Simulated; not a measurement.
# O, PBE: a self-consistent calculation at fixed positions

Program: an electronic-structure code (development build), plane waves with its own PAW datasets. The system is an isolated atom, molecule or cluster in a periodic box.

## Input

Lengths are in Å, energies in eV and positions fractional. Keys for the starting density, mixing and convergence are left out.

```yaml
crystal:
  lattice:
    - [10.624118, 0.0, 0.0]
    - [0.0, 8.689638, 0.0]
    - [0.0, 0.0, 8.380923]
  atoms:
    - { symbol: O, position: [0.125337, 0.010549, 0.250746] }
kpoints:
  mp_grid: { grid: [1, 1, 1], shift: [0.0, 0.0, 0.0] }
magnetization:
  spin_polarized: false
scf:
  occupations: { method: fermi_dirac }
  lower_state_search: "off"
hamiltonian:
  pseudopotentials: { kind: paw }
  xc: pbe
basis:
  ecutwfc: 420
```

## Result

- Free energy: -560.3389 eV per cell, -560.3389 eV per atom (its zero depends on the PAW datasets)
- Energy extrapolated to zero smearing: -560.1479 eV per cell
- Valence electrons: 6
- k-points at the start of the run: 1
- Spin: not polarised

Electrons near each atom are the smooth valence density's integral over a sphere (radii in Å: O 0.95). The spheres may overlap, only waves up to 11 Å⁻¹ are summed, and the values aren't ionic charges.

| Atom | Electrons |
|---|---|
| O 1 | 5.00 |

Long-wave Fourier components of the smooth valence density, as its integral over the cell times exp(-iG·r), in electrons:

| h k l | d, Å | Re | Im |
|---|---|---|---|
| 1 0 0 | 10.624 | 4.10 | -4.12 |
| 0 1 0 | 8.690 | 5.71 | -0.38 |
| 0 0 1 | 8.381 | -0.03 | -5.70 |
| 1 1 0 | 6.726 | 3.65 | -4.18 |
| 1 -1 0 | 6.726 | 4.17 | -3.66 |
| 1 0 1 | 6.580 | -3.94 | -3.88 |
| 1 0 -1 | 6.580 | 3.90 | 3.92 |
| 0 1 1 | 6.032 | -0.39 | -5.44 |
| 0 1 -1 | 6.032 | 0.34 | 5.44 |
| 2 0 0 | 5.312 | -0.02 | -5.30 |
| 1 1 1 | 5.246 | -4.00 | -3.46 |
| 1 1 -1 | 5.246 | 3.97 | 3.49 |
| 1 -1 1 | 5.246 | -3.51 | -3.96 |
| 1 -1 -1 | 5.246 | 3.47 | 3.99 |

This state isn't known to be the ground state.
